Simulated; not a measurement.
# Cu8Ba2S6, a composed functional: a self-consistent calculation at fixed positions

Program: an electronic-structure code (development build), plane waves with its own PAW datasets. The cell is a slab in vacuum. It was generated, and needn't be a real material.

## Input

Lengths are in Å, energies in eV and positions fractional. Keys for the starting density, mixing and convergence are left out.

```yaml
crystal:
  lattice:
    - [4.087405, 0.0, 0.0]
    - [0.395421, -10.415179, 0.0]
    - [0.0, 0.0, 23.08283669]
  atoms:
    - { symbol: Cu, position: [0.532577, 0.46776, 0.61194991] }
    - { symbol: Cu, position: [0.053513, 0.962698, 0.43322822] }
    - { symbol: Cu, position: [0.052038, 0.519559, 0.43526448] }
    - { symbol: Cu, position: [0.546517, 0.00719, 0.60657146] }
    - { symbol: Ba, position: [0.578109, 0.754352, 0.52335595] }
    - { symbol: Ba, position: [0.041316, 0.251091, 0.52348654] }
    - { symbol: S, position: [0.562259, 0.240176, 0.63176103] }
    - { symbol: S, position: [0.019663, 0.762653, 0.4139927] }
    - { symbol: S, position: [0.072138, 0.551833, 0.57940738] }
    - { symbol: S, position: [0.547284, 0.044224, 0.45992387] }
    - { symbol: S, position: [0.571701, 0.453094, 0.45741776] }
    - { symbol: S, position: [0.046807, 0.931733, 0.57989568] }
    - { symbol: Cu, position: [0.564168, 0.62613, 0.37454151] }
    - { symbol: Cu, position: [0.536866, 0.134176, 0.36823897] }
    - { symbol: Cu, position: [0.510025, 0.373278, 0.37026316] }
    - { symbol: Cu, position: [0.547658, 0.881718, 0.37185157] }
kpoints:
  mp_grid: { grid: [5, 2, 1], shift: [0.0, 0.0, 0.0] }
magnetization:
  spin_polarized: false
scf:
  occupations: { method: fermi_dirac }
  lower_state_search: "off"
hamiltonian:
  pseudopotentials: { kind: paw }
  xc: { exchange: { rpw86: 0.14, rpbe: 0.86 }, correlation: pbe }
efield:
  axis: 3
  dipole_correction: true
  amplitude: 0.27
basis:
  ecutwfc: 420
```

## Result

- Free energy: -70446.6832 eV per cell, -4402.9177 eV per atom (its zero depends on the PAW datasets)
- Energy extrapolated to zero smearing: -70446.5462 eV per cell
- Valence electrons: 208
- k-points at the start of the run: 6
- Spin: not polarised

Electrons near each atom are the smooth valence density's integral over a sphere (radii in Å: Cu 1.40, Ba 1.40, S 1.32). The spheres may overlap, only waves up to 11 Å⁻¹ are summed, and the values aren't ionic charges.

| Atom | Electrons |
|---|---|
| Cu 1 | 18.38 |
| Cu 2 | 18.85 |
| Cu 3 | 18.66 |
| Cu 4 | 18.42 |
| Ba 5 | 7.41 |
| Ba 6 | 7.38 |
| S 7 | 5.16 |
| S 8 | 5.45 |
| S 9 | 5.34 |
| S 10 | 5.41 |
| S 11 | 5.53 |
| S 12 | 5.37 |
| Cu 13 | 18.24 |
| Cu 14 | 18.28 |
| Cu 15 | 18.38 |
| Cu 16 | 18.31 |

Long-wave Fourier components of the smooth valence density, as its integral over the cell times exp(-iG·r), in electrons:

| h k l | d, Å | Re | Im |
|---|---|---|---|
| 0 0 1 | 23.083 | -166 | -39.1 |
| 0 0 2 | 11.541 | 64.5 | 55.2 |
| 0 1 0 | 10.415 | 0.81 | 1.49 |
| 0 1 1 | 9.493 | 7.61 | -4.11 |
| 0 1 -1 | 9.493 | -8.87 | -3.06 |
| 0 1 2 | 7.732 | -12.8 | 7.46 |
| 0 1 -2 | 7.732 | 13.3 | 7.59 |
| 0 0 3 | 7.694 | 41.3 | -41.5 |
| 0 1 3 | 6.189 | 12.7 | -6.65 |
| 0 1 -3 | 6.189 | -12.6 | -10.3 |
| 0 0 4 | 5.771 | -99.3 | 11.1 |
| 0 2 0 | 5.208 | 55.6 | 10.3 |
| 0 2 1 | 5.080 | -48.4 | -1.53 |
| 0 2 -1 | 5.080 | -45.8 | -15.5 |

This state isn't known to be the ground state.
